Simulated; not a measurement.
# HoClO4Bi2, PBE: a self-consistent calculation at fixed positions

Program: an electronic-structure code (development build), plane waves with its own PAW datasets. The cell matches entry 1526501 of the Crystallography Open Database, at 1.026 times its volume per atom.

## Input

Lengths are in Å, energies in eV and positions fractional. Keys for the starting density, mixing and convergence are left out.

```yaml
crystal:
  lattice:
    - [3.882424, 0.0, 0.0]
    - [0.0, 3.882424, 0.0]
    - [0.0, 0.0, 8.961457]
  atoms:
    - { symbol: Ho, position: [0.0, 0.0, 0.0] }
    - { symbol: Cl, position: [0.0, 0.0, 0.5] }
    - { symbol: O, position: [0.5, 0.0, 0.847] }
    - { symbol: O, position: [0.0, 0.5, 0.847] }
    - { symbol: O, position: [0.5, 0.0, 0.153] }
    - { symbol: O, position: [0.0, 0.5, 0.153] }
    - { symbol: Bi, position: [0.5, 0.5, 0.7191] }
    - { symbol: Bi, position: [0.5, 0.5, 0.2809] }
kpoints:
  mp_grid: { grid: [5, 5, 2], shift: [0.5, 0.5, 0.5] }
magnetization:
  spin_polarized: false
scf:
  occupations: { method: fermi_dirac }
  lower_state_search: "off"
hamiltonian:
  pseudopotentials: { kind: paw }
  xc: pbe
basis:
  ecutwfc: 420
```

## Result

- Free energy: -39464.3034 eV per cell, -4933.0379 eV per atom (its zero depends on the PAW datasets)
- Energy extrapolated to zero smearing: -39463.9719 eV per cell
- Valence electrons: 82
- k-points at the start of the run: 6
- Spin: not polarised

Electrons near each atom are the smooth valence density's integral over a sphere (radii in Å: Ho 1.40, Cl 1.28, O 0.95, Bi 1.40). The spheres may overlap, only waves up to 11 Å⁻¹ are summed, and the values aren't ionic charges.

| Atom | Electrons |
|---|---|
| Ho 1 | 18.96 |
| Cl 2 | 6.19 |
| O 3 | 5.67 |
| O 4 | 5.67 |
| O 5 | 5.67 |
| O 6 | 5.67 |
| Bi 7 | 12.70 |
| Bi 8 | 12.70 |

Long-wave Fourier components of the smooth valence density, as its integral over the cell times exp(-iG·r), in electrons:

| h k l | d, Å | Re | Im |
|---|---|---|---|
| 0 0 1 | 8.961 | 21.3 | 0.00 |
| 0 0 2 | 4.481 | -5.34 | 0.00 |
| 0 1 0 | 3.882 | 0.93 | 0.00 |
| 1 0 0 | 3.882 | 0.93 | 0.00 |
| 0 1 1 | 3.562 | 14.3 | 0.00 |
| 0 1 -1 | 3.562 | 14.3 | 0.00 |
| 1 0 1 | 3.562 | 14.3 | 0.00 |
| 1 0 -1 | 3.562 | 14.3 | 0.00 |
| 0 0 3 | 2.987 | 1.18 | 0.00 |
| 0 1 2 | 2.934 | 30.9 | 0.00 |
| 0 1 -2 | 2.934 | 30.9 | 0.00 |
| 1 0 2 | 2.934 | 30.9 | 0.00 |
| 1 0 -2 | 2.934 | 30.9 | 0.00 |
| 1 1 0 | 2.745 | 13.0 | 0.00 |

This state isn't known to be the ground state.
